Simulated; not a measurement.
# Ni2Si6Y2, r2SCAN: a self-consistent calculation at fixed positions

Program: an electronic-structure code (development build), plane waves with its own PAW datasets. The cell is a slab in vacuum. It was generated, and needn't be a real material.

## Input

Lengths are in Å, energies in eV and positions fractional. Keys for the starting density, mixing and convergence are left out.

```yaml
crystal:
  lattice:
    - [10.734395, 0.0, 0.0]
    - [-0.612414, -3.932654, 0.0]
    - [0.0, 0.0, 16.936755]
  atoms:
    - { symbol: Ni, position: [0.245107, 0.616511, 0.054076], spin: 2.0 }
    - { symbol: Si, position: [0.141743, 0.584358, 0.180732] }
    - { symbol: "Y", position: [0.350647, 0.151367, 0.176064] }
    - { symbol: Si, position: [0.130465, 0.041186, 0.05386] }
    - { symbol: Si, position: [0.585132, 0.311063, 0.067159] }
    - { symbol: Ni, position: [0.795803, 0.377172, 0.059332], spin: 2.0 }
    - { symbol: Si, position: [0.444631, 0.70879, 0.065146] }
    - { symbol: "Y", position: [0.66765, 0.824712, 0.182565] }
    - { symbol: Si, position: [0.920705, 0.457465, 0.16958] }
    - { symbol: Si, position: [0.882028, 0.920336, 0.047088] }
kpoints:
  mp_grid: { grid: [2, 5, 1], shift: [0.5, 0.0, 0.0] }
magnetization:
  spin_polarized: true
scf:
  occupations: { method: gaussian, width: 0.1828 }
hamiltonian:
  pseudopotentials: { kind: paw }
  xc: r2scan
basis:
  ecutwfc: 500
```

## Result

- Free energy: -23241.3020 eV per cell, -2324.1302 eV per atom (its zero depends on the PAW datasets)
- Energy extrapolated to zero smearing: -23241.2419 eV per cell
- Valence electrons: 82
- k-points at the start of the run: 5
- Spin: collinear
- Total spin moment of the cell: about -0.9 μB

Electrons near each atom are the smooth valence density's integral over a sphere (radii in Å: Ni 1.38, Si 1.40, Y 1.40). The spheres may overlap, only waves up to 11 Å⁻¹ are summed, and the values aren't ionic charges. The spin moments are the program's own, from other spheres that don't overlap.

| Atom | Electrons | Spin moment, μB |
|---|---|---|
| Ni 1 | 17.94 | 0.03 |
| Si 2 | 3.22 | -0.01 |
| Y 3 | 8.81 | -0.08 |
| Si 4 | 3.14 | 0.00 |
| Si 5 | 3.41 | 0.01 |
| Ni 6 | 18.07 | -0.02 |
| Si 7 | 3.56 | 0.00 |
| Y 8 | 8.75 | -0.11 |
| Si 9 | 3.14 | -0.01 |
| Si 10 | 3.33 | -0.01 |

Long-wave Fourier components of the smooth valence density, as its integral over the cell times exp(-iG·r), in electrons:

| h k l | d, Å | Re | Im |
|---|---|---|---|
| 0 0 1 | 16.937 | 60.5 | -43.9 |
| 1 0 0 | 10.607 | -1.38 | -0.76 |
| 1 0 1 | 8.989 | 1.78 | 3.11 |
| 1 0 -1 | 8.989 | 1.72 | -4.75 |
| 0 0 2 | 8.468 | 20.1 | -52.4 |
| 1 0 2 | 6.618 | 7.01 | 1.00 |
| 1 0 -2 | 6.618 | 7.05 | -2.88 |
| 0 0 3 | 5.646 | -1.33 | -34.1 |
| 2 0 0 | 5.303 | -32.3 | 7.70 |
| 2 0 1 | 5.061 | -24.6 | 21.5 |
| 2 0 -1 | 5.061 | -29.9 | -6.73 |
| 1 0 3 | 4.984 | 7.59 | -5.43 |
| 1 0 -3 | 4.984 | 7.79 | 3.33 |
| 2 0 2 | 4.495 | -11.1 | 26.6 |

This state isn't known to be the ground state.
